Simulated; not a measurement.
# Be2Li2P2, LDA: a self-consistent calculation at fixed positions

Program: an electronic-structure code (development build), plane waves with its own PAW datasets. The cell matches entry 9008325 of the Crystallography Open Database, at 0.982 times its volume per atom.

## Input

Lengths are in Å, energies in eV and positions fractional. Keys for the starting density, mixing and convergence are left out.

```yaml
crystal:
  lattice:
    - [3.594859, 0.0, 0.0]
    - [0.0, 3.594859, 0.0]
    - [0.0, 0.0, 5.995075]
  atoms:
    - { symbol: Be, position: [0.0, 0.0, 0.0] }
    - { symbol: Be, position: [0.5, 0.5, 0.0] }
    - { symbol: Li, position: [0.5, 0.0, 0.659] }
    - { symbol: Li, position: [0.0, 0.5, 0.341] }
    - { symbol: P, position: [0.5, 0.0, 0.219] }
    - { symbol: P, position: [0.0, 0.5, 0.781] }
kpoints:
  mp_grid: { grid: [5, 5, 3], shift: [0.0, 0.0, 0.0] }
magnetization:
  spin_polarized: false
scf:
  occupations: { method: fermi_dirac }
  lower_state_search: "off"
hamiltonian:
  pseudopotentials: { kind: paw }
  xc: lda
basis:
  ecutwfc: 420
```

## Result

- Free energy: -2035.3148 eV per cell, -339.2191 eV per atom (its zero depends on the PAW datasets)
- Energy extrapolated to zero smearing: -2035.3146 eV per cell
- Valence electrons: 20
- k-points at the start of the run: 12
- Spin: not polarised

Electrons near each atom are the smooth valence density's integral over a sphere (radii in Å: Be 1.31, Li 1.40, P 1.39). The spheres may overlap, only waves up to 11 Å⁻¹ are summed, and the values aren't ionic charges.

| Atom | Electrons |
|---|---|
| Be 1 | 2.25 |
| Be 2 | 2.25 |
| Li 3 | 2.81 |
| Li 4 | 2.81 |
| P 5 | 4.76 |
| P 6 | 4.76 |

Long-wave Fourier components of the smooth valence density, as its integral over the cell times exp(-iG·r), in electrons:

| h k l | d, Å | Re | Im |
|---|---|---|---|
| 0 0 1 | 5.995 | 1.72 | 0.00 |
| 0 1 1 | 3.083 | 0.00 | -0.71 |
| 0 1 -1 | 3.083 | 0.00 | 0.71 |
| 1 0 1 | 3.083 | 0.00 | 0.71 |
| 1 0 -1 | 3.083 | 0.00 | -0.71 |
| 0 0 2 | 2.998 | -3.80 | 0.00 |
| 1 1 0 | 2.542 | -5.04 | 0.00 |
| 1 -1 0 | 2.542 | -5.04 | 0.00 |
| 1 1 1 | 2.340 | 1.87 | 0.00 |
| 1 1 -1 | 2.340 | 1.87 | 0.00 |
| 1 -1 1 | 2.340 | 1.87 | 0.00 |
| 1 -1 -1 | 2.340 | 1.87 | 0.00 |
| 0 1 2 | 2.302 | 0.00 | -3.57 |
| 0 1 -2 | 2.302 | 0.00 | 3.57 |

This state isn't known to be the ground state.
